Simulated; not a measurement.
# O4ClGdBi2, r2SCAN: a self-consistent calculation at fixed positions

Program: an electronic-structure code (development build), plane waves with its own PAW datasets. The cell is a known structure type with other elements put in, at an estimated volume. It was generated, and needn't be a real material.

## Input

Lengths are in Å, energies in eV and positions fractional. Keys for the starting density, mixing and convergence are left out.

```yaml
crystal:
  lattice:
    - [3.902341, 0.0, 0.0]
    - [0.0, 3.902341, 0.0]
    - [0.0, 0.0, 9.187399]
  atoms:
    - { symbol: O, position: [0.5, 0.0, 0.847] }
    - { symbol: O, position: [0.0, 0.5, 0.847] }
    - { symbol: O, position: [0.5, 0.0, 0.153] }
    - { symbol: O, position: [0.0, 0.5, 0.153] }
    - { symbol: Cl, position: [0.0, 0.0, 0.5] }
    - { symbol: Gd, position: [0.0, 0.0, 0.0] }
    - { symbol: Bi, position: [0.5, 0.5, 0.7265] }
    - { symbol: Bi, position: [0.5, 0.5, 0.2735] }
kpoints:
  mp_grid: { grid: [5, 5, 2], shift: [0.0, 0.0, 0.5] }
magnetization:
  spin_polarized: false
scf:
  occupations: { method: gaussian, width: 0.023 }
  lower_state_search: standard
hamiltonian:
  pseudopotentials: { kind: paw }
  xc: r2scan
basis:
  ecutwfc: 500
```

## Result

- Free energy: -37524.5183 eV per cell, -4690.5648 eV per atom (its zero depends on the PAW datasets)
- Energy extrapolated to zero smearing: -37524.5162 eV per cell
- Valence electrons: 79
- k-points at the start of the run: 25 (the crystal's symmetry wasn't imposed)
- Spin: not polarised

Electrons near each atom are the smooth valence density's integral over a sphere (radii in Å: O 0.95, Cl 1.28, Gd 1.40, Bi 1.40). The spheres may overlap, only waves up to 11 Å⁻¹ are summed, and the values aren't ionic charges.

| Atom | Electrons |
|---|---|
| O 1 | 5.72 |
| O 2 | 5.72 |
| O 3 | 5.72 |
| O 4 | 5.72 |
| Cl 5 | 6.19 |
| Gd 6 | 15.78 |
| Bi 7 | 12.67 |
| Bi 8 | 12.67 |

Long-wave Fourier components of the smooth valence density, as its integral over the cell times exp(-iG·r), in electrons:

| h k l | d, Å | Re | Im |
|---|---|---|---|
| 0 0 1 | 9.187 | 19.5 | 0.00 |
| 0 0 2 | 4.594 | -9.18 | 0.00 |
| 0 1 0 | 3.902 | -2.11 | 0.00 |
| 1 0 0 | 3.902 | -2.13 | 0.00 |
| 0 1 1 | 3.592 | 10.4 | 0.00 |
| 0 1 -1 | 3.592 | 10.5 | 0.00 |
| 1 0 1 | 3.592 | 10.4 | 0.00 |
| 1 0 -1 | 3.592 | 10.4 | 0.00 |
| 0 0 3 | 3.062 | -3.89 | 0.00 |
| 0 1 2 | 2.974 | 28.7 | 0.00 |
| 0 1 -2 | 2.974 | 28.7 | 0.00 |
| 1 0 2 | 2.974 | 28.7 | 0.00 |
| 1 0 -2 | 2.974 | 28.7 | 0.00 |
| 1 1 0 | 2.759 | 9.91 | 0.00 |

This state isn't known to be the ground state.
